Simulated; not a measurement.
# F6MnCo, a composed functional: a self-consistent calculation at fixed positions

Program: an electronic-structure code (development build), plane waves with its own PAW datasets. The cell is a known structure type with other elements put in, at an estimated volume. It was generated, and needn't be a real material.

## Input

Lengths are in Å, energies in eV and positions fractional. Keys for the starting density, mixing and convergence are left out.

```yaml
crystal:
  lattice:
    - [0.0, 3.99907169, 3.99907169]
    - [3.99907169, 0.0, 3.99907169]
    - [3.99907169, 3.99907169, 0.0]
  atoms:
    - { symbol: F, position: [0.24575, 0.75425, 0.24575] }
    - { symbol: F, position: [0.24575, 0.75425, 0.75425] }
    - { symbol: F, position: [0.75425, 0.24575, 0.75425] }
    - { symbol: F, position: [0.75425, 0.24575, 0.24575] }
    - { symbol: F, position: [0.24575, 0.24575, 0.75425] }
    - { symbol: F, position: [0.75425, 0.75425, 0.24575] }
    - { symbol: Mn, position: [0.0, 0.0, 0.0] }
    - { symbol: Co, position: [0.5, 0.5, 0.5] }
kpoints:
  mp_grid: { grid: [4, 4, 4], shift: [0.0, 0.0, 0.0] }
magnetization:
  spin_polarized: false
scf:
  occupations: { method: fermi_dirac }
  lower_state_search: "off"
hamiltonian:
  pseudopotentials: { kind: paw }
  xc: { exchange: pbe, correlation: pbe }
basis:
  ecutwfc: 420
```

## Result

- Free energy: -13871.9673 eV per cell, -1733.9959 eV per atom (its zero depends on the PAW datasets)
- Energy extrapolated to zero smearing: -13871.6775 eV per cell
- Valence electrons: 74
- k-points at the start of the run: 8
- Spin: not polarised

Electrons near each atom are the smooth valence density's integral over a sphere (radii in Å: F 0.96, Mn 1.40, Co 1.39). The spheres may overlap, only waves up to 11 Å⁻¹ are summed, and the values aren't ionic charges.

| Atom | Electrons |
|---|---|
| F 1 | 6.64 |
| F 2 | 6.64 |
| F 3 | 6.64 |
| F 4 | 6.64 |
| F 5 | 6.64 |
| F 6 | 6.64 |
| Mn 7 | 14.71 |
| Co 8 | 16.35 |

Long-wave Fourier components of the smooth valence density, as its integral over the cell times exp(-iG·r), in electrons:

| h k l | d, Å | Re | Im |
|---|---|---|---|
| 0 1 0 | 4.618 | -1.16 | 0.00 |
| 1 0 0 | 4.618 | -1.16 | 0.00 |
| 0 0 1 | 4.618 | -1.16 | 0.00 |
| 1 1 1 | 4.618 | -1.16 | 0.00 |
| 1 1 0 | 3.999 | 37.5 | 0.00 |
| 0 1 1 | 3.999 | 37.5 | 0.00 |
| 1 0 1 | 3.999 | 37.5 | 0.00 |
| 1 -1 0 | 2.828 | 11.2 | 0.00 |
| 0 1 -1 | 2.828 | 11.2 | 0.00 |
| 1 0 -1 | 2.828 | 11.2 | 0.00 |
| 1 2 1 | 2.828 | 11.2 | 0.00 |
| 2 1 1 | 2.828 | 11.2 | 0.00 |
| 1 1 2 | 2.828 | 11.2 | 0.00 |
| 0 2 1 | 2.412 | -2.44 | 0.00 |

This state isn't known to be the ground state.
